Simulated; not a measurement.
# Sb2Zn2Y2, PBE with spin-orbit coupling: a self-consistent calculation at fixed positions

Program: an electronic-structure code (development build), plane waves with its own PAW datasets. The cell is a known structure type with other elements put in, then strained and with its atoms displaced. It was generated, and needn't be a real material.

## Input

Lengths are in Å, energies in eV and positions fractional. Keys for the starting density, mixing and convergence are left out.

```yaml
crystal:
  lattice:
    - [2.30183, 4.068983, 0.019857]
    - [-2.270813, 4.051076, -0.035297]
    - [0.091406, -0.014773, 7.479657]
  atoms:
    - { symbol: Sb, position: [0.31484, 0.331633, 0.832386] }
    - { symbol: Sb, position: [0.617398, 0.751864, 0.328672] }
    - { symbol: Zn, position: [0.360613, 0.288562, 0.256156] }
    - { symbol: Zn, position: [0.687012, 0.677218, 0.741456] }
    - { symbol: "Y", position: [0.989119, 0.942836, 0.040139] }
    - { symbol: "Y", position: [0.992115, 0.046532, 0.520797] }
kpoints:
  mp_grid: { grid: [5, 5, 3], shift: [0.0, 0.5, 0.5] }
magnetization:
  noncollinear: true
  spin_orbit: true
scf:
  occupations: { method: fermi_dirac }
hamiltonian:
  pseudopotentials: { kind: paw_fr }
  xc: pbe
basis:
  ecutwfc: 420
```

## Result

- Free energy: -27312.0565 eV per cell, -4552.0094 eV per atom (its zero depends on the PAW datasets)
- Energy extrapolated to zero smearing: -27311.9987 eV per cell
- Valence electrons: 76
- k-points at the start of the run: 38
- Spin: spinor wavefunctions, with every site's spin moment under 0.01 μB

Electrons near each atom are the smooth valence density's integral over a sphere (radii in Å: Sb 1.40, Zn 1.40, Y 1.40). The spheres may overlap, only waves up to 11 Å⁻¹ are summed, and the values aren't ionic charges.

| Atom | Electrons |
|---|---|
| Sb 1 | 13.26 |
| Sb 2 | 13.43 |
| Zn 3 | 11.57 |
| Zn 4 | 11.31 |
| Y 5 | 8.95 |
| Y 6 | 8.93 |

Long-wave Fourier components of the smooth valence density, as its integral over the cell times exp(-iG·r), in electrons:

| h k l | d, Å | Re | Im |
|---|---|---|---|
| 0 0 1 | 7.478 | -0.98 | -1.32 |
| 1 1 0 | 4.060 | -13.1 | 2.45 |
| 1 0 0 | 3.997 | -8.48 | -0.37 |
| 0 1 0 | 3.970 | 1.26 | 1.13 |
| 0 0 2 | 3.739 | -17.7 | 12.6 |
| 1 1 -1 | 3.574 | -1.38 | 12.2 |
| 1 1 1 | 3.562 | 1.93 | 11.2 |
| 1 0 1 | 3.554 | 0.44 | -3.14 |
| 0 1 -1 | 3.541 | -2.68 | 1.72 |
| 1 0 -1 | 3.497 | 3.27 | -12.5 |
| 0 1 1 | 3.474 | -2.36 | -12.1 |
| 1 0 2 | 2.757 | 25.3 | -11.3 |
| 1 1 -2 | 2.756 | 24.8 | 12.1 |
| 0 1 -2 | 2.754 | 14.5 | 6.27 |

This state isn't known to be the ground state.
